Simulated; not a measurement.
# Ba2Ce4Rh2O10, PBE: a self-consistent calculation at fixed positions

Program: an electronic-structure code (development build), plane waves with its own PAW datasets. The cell is a slab in vacuum. It was generated, and needn't be a real material.

## Input

Lengths are in Å, energies in eV and positions fractional. Keys for the starting density, mixing and convergence are left out.

```yaml
crystal:
  lattice:
    - [3.987982, 0.0, 0.0]
    - [0.075682, -5.98479, 0.0]
    - [0.0, 0.0, 21.487057]
  atoms:
    - { symbol: Ba, position: [0.240476, 0.242879, 0.137601] }
    - { symbol: Ba, position: [0.713324, 0.738277, 0.412858] }
    - { symbol: Ce, position: [0.245386, 0.740127, 0.027626] }
    - { symbol: Ce, position: [0.727909, 0.253585, 0.302727] }
    - { symbol: Ce, position: [0.232498, 0.735375, 0.253154] }
    - { symbol: Ce, position: [0.727008, 0.241121, 0.530029] }
    - { symbol: Rh, position: [0.738862, 0.752959, 0.137232] }
    - { symbol: Rh, position: [0.219147, 0.25792, 0.416271] }
    - { symbol: O, position: [0.752146, 0.507013, 0.213611] }
    - { symbol: O, position: [0.220484, 0.997108, 0.493527] }
    - { symbol: O, position: [0.720411, 0.990861, 0.218866] }
    - { symbol: O, position: [0.215706, 0.488238, 0.49744] }
    - { symbol: O, position: [0.745355, 0.985978, 0.058972] }
    - { symbol: O, position: [0.246191, 0.49047, 0.335014] }
    - { symbol: O, position: [0.741979, 0.500502, 0.06011] }
    - { symbol: O, position: [0.228496, 0.002588, 0.334185] }
    - { symbol: O, position: [0.250415, 0.737095, 0.135998] }
    - { symbol: O, position: [0.737725, 0.241156, 0.412635] }
kpoints:
  mp_grid: { grid: [5, 3, 1], shift: [0.5, 0.5, 0.0] }
magnetization:
  spin_polarized: false
scf:
  occupations: { method: fermi_dirac }
  lower_state_search: "off"
hamiltonian:
  pseudopotentials: { kind: paw }
  xc: pbe
basis:
  ecutwfc: 420
```

## Result

- Free energy: -56695.3132 eV per cell, -3149.7396 eV per atom (its zero depends on the PAW datasets)
- Energy extrapolated to zero smearing: -56694.6780 eV per cell
- Valence electrons: 162
- k-points at the start of the run: 8
- Spin: not polarised

Electrons near each atom are the smooth valence density's integral over a sphere (radii in Å: Ba 1.40, Ce 1.40, Rh 1.40, O 0.95). The spheres may overlap, only waves up to 11 Å⁻¹ are summed, and the values aren't ionic charges.

| Atom | Electrons |
|---|---|
| Ba 1 | 7.34 |
| Ba 2 | 7.34 |
| Ce 3 | 9.32 |
| Ce 4 | 9.38 |
| Ce 5 | 9.39 |
| Ce 6 | 9.26 |
| Rh 7 | 16.49 |
| Rh 8 | 16.45 |
| O 9 | 5.60 |
| O 10 | 5.50 |
| O 11 | 5.59 |
| O 12 | 5.51 |
| O 13 | 5.53 |
| O 14 | 5.64 |
| O 15 | 5.52 |
| O 16 | 5.59 |
| O 17 | 5.75 |
| O 18 | 5.75 |

Long-wave Fourier components of the smooth valence density, as its integral over the cell times exp(-iG·r), in electrons:

| h k l | d, Å | Re | Im |
|---|---|---|---|
| 0 0 1 | 21.487 | -15.2 | -90.7 |
| 0 0 2 | 10.743 | 15.1 | -5.95 |
| 0 0 3 | 7.162 | -16.6 | -31.8 |
| 0 1 0 | 5.985 | -1.90 | 0.32 |
| 0 1 1 | 5.765 | 7.14 | 42.6 |
| 0 1 -1 | 5.765 | -7.59 | 39.8 |
| 0 0 4 | 5.372 | -3.12 | -0.98 |
| 0 1 2 | 5.228 | 30.5 | -10.8 |
| 0 1 -2 | 5.228 | -30.0 | -10.1 |
| 0 1 3 | 4.593 | -2.17 | -3.76 |
| 0 1 -3 | 4.593 | 1.20 | -4.80 |
| 0 0 5 | 4.297 | -5.00 | -2.39 |
| 0 1 4 | 3.998 | 1.33 | -0.55 |
| 0 1 -4 | 3.998 | -0.64 | 0.16 |

This state isn't known to be the ground state.
